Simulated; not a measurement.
# CsZn4As3, a composed functional: a self-consistent calculation at fixed positions

Program: an electronic-structure code (development build), plane waves with its own PAW datasets. The cell is strained, with displaced atoms. It was generated, and needn't be a real material.

## Input

Lengths are in Å, energies in eV and positions fractional. Keys for the starting density, mixing and convergence are left out.

```yaml
crystal:
  lattice:
    - [4.256006, -0.025506, 0.03001]
    - [-0.025506, 4.174058, -0.064973]
    - [0.075914, -0.164356, 10.88519]
  atoms:
    - { symbol: Cs, position: [0.986301, 0.003782, 0.501532] }
    - { symbol: Zn, position: [0.007956, 0.501981, 0.158814] }
    - { symbol: Zn, position: [0.501452, 0.989662, 0.157012] }
    - { symbol: Zn, position: [0.006196, 0.479681, 0.847877] }
    - { symbol: Zn, position: [0.495547, 0.996592, 0.841334] }
    - { symbol: As, position: [0.504752, 0.507674, 0.284815] }
    - { symbol: As, position: [0.499693, 0.485832, 0.716394] }
    - { symbol: As, position: [0.996704, 0.986252, 0.002334] }
kpoints:
  mp_grid: { grid: [3, 3, 1], shift: [0, 0, 0] }
magnetization:
  spin_polarized: false
scf:
  occupations: { method: fermi_dirac }
hamiltonian:
  pseudopotentials: { kind: paw }
  xc:
    exchange: pbe
    correlation: pbe
    exx: [{ coeff: 0.271, omega: 0.446 }, { coeff: 0.137 }]
basis:
  ecutwfc: 420
```

## Result

The hybrid ran on the mesh above. Its free energy and density were then corrected to a 4×4×2 mesh, by adding the change that a PBE run showed between the two meshes.

- Free energy: -33526.3635 eV per cell, -4190.7954 eV per atom (its zero depends on the PAW datasets)
- Valence electrons: 102
- k-points at the start of the run: 5
- Spin: not polarised

Electrons near each atom are the smooth valence density's integral over a sphere (radii in Å: Cs 1.40, Zn 1.40, As 1.40). The spheres may overlap, only waves up to 11 Å⁻¹ are summed, and the values aren't ionic charges.

| Atom | Electrons |
|---|---|
| Cs 1 | 6.71 |
| Zn 2 | 11.17 |
| Zn 3 | 11.19 |
| Zn 4 | 11.15 |
| Zn 5 | 11.18 |
| As 6 | 14.19 |
| As 7 | 14.18 |
| As 8 | 14.19 |

Long-wave Fourier components of the smooth valence density, as its integral over the cell times exp(-iG·r), in electrons:

| h k l | d, Å | Re | Im |
|---|---|---|---|
| 0 0 1 | 10.880 | 25.8 | -0.32 |
| 0 0 2 | 5.440 | -21.0 | -0.08 |
| 1 0 0 | 4.255 | -7.36 | -0.04 |
| 0 1 0 | 4.172 | -7.23 | 0.15 |
| 1 0 1 | 3.982 | 13.1 | -1.21 |
| 1 0 -1 | 3.945 | 11.9 | -0.37 |
| 0 1 -1 | 3.936 | 8.89 | 0.80 |
| 0 1 1 | 3.857 | 14.9 | 1.26 |
| 0 0 3 | 3.627 | -15.4 | 0.32 |
| 1 0 2 | 3.374 | 34.9 | 0.47 |
| 0 1 -2 | 3.361 | 32.7 | 2.11 |
| 1 0 -2 | 3.330 | 34.4 | 0.80 |
| 0 1 2 | 3.263 | 33.7 | 0.45 |
| 1 -1 0 | 2.997 | -0.31 | 1.25 |

This state isn't known to be the ground state.
